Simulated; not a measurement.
# In2S4Cs4, PBE with spin-orbit coupling: a self-consistent calculation at fixed positions

Program: an electronic-structure code (development build), plane waves with its own PAW datasets. The cell is a known structure type with other elements put in, at an estimated volume. It was generated, and needn't be a real material.

## Input

Lengths are in Å, energies in eV and positions fractional. Keys for the starting density, mixing and convergence are left out.

```yaml
crystal:
  lattice:
    - [0.0, 0.0, 6.619408]
    - [7.832037, 0.0, 0.0]
    - [3.916019, 7.111168, -3.309704]
  atoms:
    - { symbol: In, position: [0.25, 0.0, 0.0] }
    - { symbol: In, position: [0.75, 0.0, 0.0] }
    - { symbol: S, position: [0.9047, 0.2732, 0.8094] }
    - { symbol: S, position: [0.0953, 0.7268, 0.1906] }
    - { symbol: S, position: [0.5953, 0.0826, 0.1906] }
    - { symbol: S, position: [0.4047, 0.9174, 0.8094] }
    - { symbol: Cs, position: [0.1504, 0.1924, 0.3008] }
    - { symbol: Cs, position: [0.8496, 0.8076, 0.6992] }
    - { symbol: Cs, position: [0.3496, 0.4932, 0.6992] }
    - { symbol: Cs, position: [0.6504, 0.5068, 0.3008] }
kpoints:
  mp_grid: { grid: [3, 3, 3], shift: [0.0, 0.0, 0.0] }
magnetization:
  noncollinear: true
  spin_orbit: true
scf:
  occupations: { method: fermi_dirac, width: 0.0176 }
hamiltonian:
  pseudopotentials: { kind: paw_fr }
  xc: pbe
basis:
  ecutwfc: 420
```

## Result

- Free energy: -37515.3892 eV per cell, -3751.5389 eV per atom (its zero depends on the PAW datasets)
- Energy extrapolated to zero smearing: -37515.3855 eV per cell
- Valence electrons: 86
- k-points at the start of the run: 27 (the crystal's symmetry wasn't imposed)
- Spin: spinor wavefunctions, with every site's spin moment under 0.01 μB

Electrons near each atom are the smooth valence density's integral over a sphere (radii in Å: In 1.40, S 1.32, Cs 1.40). The spheres may overlap, only waves up to 11 Å⁻¹ are summed, and the values aren't ionic charges.

| Atom | Electrons |
|---|---|
| In 1 | 11.57 |
| In 2 | 11.57 |
| S 3 | 5.29 |
| S 4 | 5.29 |
| S 5 | 5.29 |
| S 6 | 5.29 |
| Cs 7 | 6.69 |
| Cs 8 | 6.69 |
| Cs 9 | 6.69 |
| Cs 10 | 6.69 |

Long-wave Fourier components of the smooth valence density, as its integral over the cell times exp(-iG·r), in electrons:

| h k l | d, Å | Re | Im |
|---|---|---|---|
| 0 0 1 | 7.111 | 21.9 | 0.00 |
| 0 1 1 | 6.861 | 21.5 | 0.00 |
| 0 1 0 | 6.861 | 21.5 | 0.00 |
| 1 1 1 | 4.120 | -1.68 | 0.00 |
| 1 -1 -2 | 4.120 | -1.68 | 0.00 |
| 1 1 -1 | 4.120 | 1.68 | 0.00 |
| 1 -1 0 | 4.120 | 1.68 | 0.00 |
| 0 1 2 | 4.056 | 27.0 | 0.00 |
| 0 1 -1 | 4.056 | 27.0 | 0.00 |
| 0 2 1 | 3.916 | 1.46 | 0.00 |
| 0 0 2 | 3.556 | -5.92 | 0.00 |
| 0 2 2 | 3.430 | 15.6 | 0.00 |
| 0 2 0 | 3.430 | 15.6 | 0.00 |
| 2 0 -1 | 3.310 | 10.6 | 0.00 |

This state isn't known to be the ground state.
